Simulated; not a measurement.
# Zn4Lu2, PBE: a self-consistent calculation at fixed positions

Program: an electronic-structure code (development build), plane waves with its own PAW datasets. The cell is a known structure type with other elements put in, at an estimated volume. It was generated, and needn't be a real material.

## Input

Lengths are in Å, energies in eV and positions fractional. Keys for the starting density, mixing and convergence are left out.

```yaml
crystal:
  lattice:
    - [0.0, 4.229861, 0.0]
    - [4.229861, 0.0, 0.0]
    - [2.11493, 2.11493, -7.359129]
  atoms:
    - { symbol: Zn, position: [0.5, 0.0, 0.0] }
    - { symbol: Zn, position: [0.0, 0.5, 0.0] }
    - { symbol: Zn, position: [0.32825, 0.32825, 0.3435] }
    - { symbol: Zn, position: [0.67175, 0.67175, 0.6565] }
    - { symbol: Lu, position: [0.13666, 0.13666, 0.72668] }
    - { symbol: Lu, position: [0.86334, 0.86334, 0.27332] }
kpoints:
  mp_grid: { grid: [5, 5, 3], shift: [0.0, 0.0, 0.0] }
magnetization:
  spin_polarized: false
scf:
  occupations: { method: fermi_dirac, width: 0.0754 }
  lower_state_search: "off"
hamiltonian:
  pseudopotentials: { kind: paw }
  xc: pbe
basis:
  ecutwfc: 420
```

## Result

- Free energy: -42741.1035 eV per cell, -7123.5173 eV per atom (its zero depends on the PAW datasets)
- Energy extrapolated to zero smearing: -42741.0568 eV per cell
- Valence electrons: 98
- k-points at the start of the run: 24
- Spin: not polarised

Electrons near each atom are the smooth valence density's integral over a sphere (radii in Å: Zn 1.40, Lu 1.40). The spheres may overlap, only waves up to 11 Å⁻¹ are summed, and the values aren't ionic charges.

| Atom | Electrons |
|---|---|
| Zn 1 | 11.16 |
| Zn 2 | 11.16 |
| Zn 3 | 11.13 |
| Zn 4 | 11.13 |
| Lu 5 | 22.79 |
| Lu 6 | 22.79 |

Long-wave Fourier components of the smooth valence density, as its integral over the cell times exp(-iG·r), in electrons:

| h k l | d, Å | Re | Im |
|---|---|---|---|
| 0 0 1 | 7.359 | 3.21 | 0.00 |
| 0 1 0 | 4.065 | 16.8 | 0.00 |
| 0 1 1 | 4.065 | 16.8 | 0.00 |
| 1 0 0 | 4.065 | 16.8 | 0.00 |
| 1 0 1 | 4.065 | 16.8 | 0.00 |
| 0 0 2 | 3.680 | -24.8 | 0.00 |
| 0 1 2 | 3.204 | -12.5 | 0.00 |
| 1 0 2 | 3.204 | -12.5 | 0.00 |
| 0 1 -1 | 3.204 | -12.5 | 0.00 |
| 1 0 -1 | 3.204 | -12.5 | 0.00 |
| 1 -1 0 | 2.991 | 34.1 | 0.00 |
| 1 1 1 | 2.991 | 34.1 | 0.00 |
| 1 -1 1 | 2.771 | -29.6 | 0.00 |
| 1 -1 -1 | 2.771 | -29.6 | 0.00 |

This state isn't known to be the ground state.
